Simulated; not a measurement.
# Li2Ti4O8, PBE +U: a self-consistent calculation at fixed positions

Program: an electronic-structure code (development build), plane waves with its own PAW datasets. The cell is strained, with displaced atoms. It was generated, and needn't be a real material.

## Input

Lengths are in Å, energies in eV and positions fractional. Keys for the starting density, mixing and convergence are left out.

```yaml
crystal:
  lattice:
    - [-0.001766, 4.11749, 4.321782]
    - [4.382291, -0.057561, 4.377577]
    - [4.294913, 4.085907, 0.029817]
  atoms:
    - { symbol: Li, position: [0.956602, 0.079351, 0.96009] }
    - { symbol: Li, position: [0.236329, 0.211871, 0.231101] }
    - { symbol: Ti, position: [0.587944, 0.615784, 0.628653] }
    - { symbol: Ti, position: [0.126272, 0.617858, 0.623584] }
    - { symbol: Ti, position: [0.573644, 0.599144, 0.173479] }
    - { symbol: Ti, position: [0.671432, 0.096593, 0.637596] }
    - { symbol: O, position: [0.368863, 0.363535, 0.409891] }
    - { symbol: O, position: [0.46381, 0.874446, 0.799568] }
    - { symbol: O, position: [0.368152, 0.367339, 0.850592] }
    - { symbol: O, position: [0.888666, 0.403573, 0.831545] }
    - { symbol: O, position: [0.839055, 0.386057, 0.362541] }
    - { symbol: O, position: [0.890804, 0.821687, 0.882788] }
    - { symbol: O, position: [0.433366, 0.869789, 0.384816] }
    - { symbol: O, position: [0.883189, 0.824346, 0.392343] }
kpoints:
  mp_grid: { grid: [4, 4, 4], shift: [0.5, 0.5, 0.5] }
magnetization:
  spin_polarized: false
scf:
  occupations: { method: fermi_dirac }
  lower_state_search: "off"
hamiltonian:
  pseudopotentials: { kind: paw }
  xc: pbe
  hubbard:
    projectors: all-electron-ortho-atomic
    sites: [{ species: Ti, l: d, u_eff: 3.73 }]
basis:
  ecutwfc: 420
```

## Result

- Free energy: -14950.2248 eV per cell, -1067.8732 eV per atom (its zero depends on the PAW datasets)
- Energy extrapolated to zero smearing: -14950.1675 eV per cell
- Valence electrons: 102
- k-points at the start of the run: 32
- Spin: not polarised

Electrons near each atom are the smooth valence density's integral over a sphere (radii in Å: Li 1.40, Ti 1.40, O 0.95). The spheres may overlap, only waves up to 11 Å⁻¹ are summed, and the values aren't ionic charges.

| Atom | Electrons |
|---|---|
| Li 1 | 3.85 |
| Li 2 | 3.78 |
| Ti 3 | 12.04 |
| Ti 4 | 11.74 |
| Ti 5 | 11.42 |
| Ti 6 | 11.46 |
| O 7 | 5.71 |
| O 8 | 5.77 |
| O 9 | 5.76 |
| O 10 | 5.75 |
| O 11 | 5.76 |
| O 12 | 5.71 |
| O 13 | 5.80 |
| O 14 | 5.66 |

Eigenvalues of the Hubbard occupation matrices (for one spin):

- Ti 3 3d: 0.17 0.18 0.23 0.26 0.31
- Ti 4 3d: 0.13 0.14 0.23 0.28 0.39
- Ti 5 3d: 0.11 0.15 0.18 0.26 0.48
- Ti 6 3d: 0.13 0.16 0.25 0.28 0.30

Long-wave Fourier components of the smooth valence density, as its integral over the cell times exp(-iG·r), in electrons:

| h k l | d, Å | Re | Im |
|---|---|---|---|
| 0 1 0 | 5.001 | -15.0 | 12.3 |
| 1 0 0 | 4.918 | -14.2 | 12.9 |
| 1 1 1 | 4.910 | -14.1 | -11.4 |
| 0 0 1 | 4.868 | -17.4 | 14.4 |
| 0 1 1 | 4.338 | 0.63 | -2.08 |
| 1 1 0 | 4.334 | -1.42 | 1.16 |
| 1 0 1 | 4.130 | 2.59 | 1.36 |
| 1 2 1 | 3.097 | 3.49 | 5.36 |
| 1 0 -1 | 3.036 | 6.54 | -2.37 |
| 1 -1 0 | 3.023 | 4.38 | 5.81 |
| 0 1 -1 | 2.998 | 4.07 | -4.97 |
| 2 1 1 | 2.981 | 2.65 | -3.17 |
| 1 1 2 | 2.960 | 2.86 | 0.45 |
| 0 2 1 | 2.635 | 5.12 | 8.20 |

This state isn't known to be the ground state.
